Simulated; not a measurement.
# AgHg2Au, r2SCAN: a self-consistent calculation at fixed positions

Program: an electronic-structure code (development build), plane waves with its own PAW datasets. The cell is a known structure type with other elements put in, then strained and with its atoms displaced. It was generated, and needn't be a real material.

## Input

Lengths are in Å, energies in eV and positions fractional. Keys for the starting density, mixing and convergence are left out.

```yaml
crystal:
  lattice:
    - [-0.031116, 3.424301, 3.382649]
    - [3.337905, 0.074897, 3.276635]
    - [3.402516, 3.382899, 0.010286]
  atoms:
    - { symbol: Ag, position: [0.019441, 0.925925, 0.078243] }
    - { symbol: Hg, position: [0.151376, 0.260604, 0.255831] }
    - { symbol: Hg, position: [0.721732, 0.792808, 0.802932] }
    - { symbol: Au, position: [0.510874, 0.430774, 0.556868] }
kpoints:
  mp_grid: { grid: [5, 5, 5], shift: [0.0, 0.5, 0.0] }
magnetization:
  spin_polarized: false
scf:
  occupations: { method: cold, width: 0.0198 }
  lower_state_search: "off"
hamiltonian:
  pseudopotentials: { kind: paw }
  xc: r2scan
basis:
  ecutwfc: 500
```

## Result

- Free energy: -48421.2520 eV per cell, -12105.3130 eV per atom (its zero depends on the PAW datasets)
- Energy extrapolated to zero smearing: -48421.2519 eV per cell
- Valence electrons: 78
- k-points at the start of the run: 63
- Spin: not polarised

Electrons near each atom are the smooth valence density's integral over a sphere (radii in Å: Ag 1.40, Hg 1.40, Au 1.40). The spheres may overlap, only waves up to 11 Å⁻¹ are summed, and the values aren't ionic charges.

| Atom | Electrons |
|---|---|
| Ag 1 | 18.20 |
| Hg 2 | 18.83 |
| Hg 3 | 18.81 |
| Au 4 | 18.05 |

Long-wave Fourier components of the smooth valence density, as its integral over the cell times exp(-iG·r), in electrons:

| h k l | d, Å | Re | Im |
|---|---|---|---|
| 1 0 0 | 3.947 | 6.56 | 1.72 |
| 1 1 1 | 3.898 | -13.1 | -2.95 |
| 0 0 1 | 3.881 | 4.05 | -2.81 |
| 0 1 0 | 3.783 | 3.28 | 0.17 |
| 0 1 1 | 3.385 | 1.67 | 9.83 |
| 1 0 1 | 3.365 | -2.01 | -18.6 |
| 1 1 0 | 3.322 | -0.31 | 3.28 |
| 2 1 1 | 2.406 | 33.2 | 3.28 |
| 1 0 -1 | 2.406 | 35.3 | 17.4 |
| 1 1 2 | 2.399 | 33.1 | -11.6 |
| 1 -1 0 | 2.373 | 33.0 | 0.37 |
| 1 2 1 | 2.337 | 33.8 | 5.03 |
| 0 1 -1 | 2.324 | 31.1 | 14.9 |
| 1 -1 -1 | 2.054 | 1.70 | 0.58 |

This state isn't known to be the ground state.
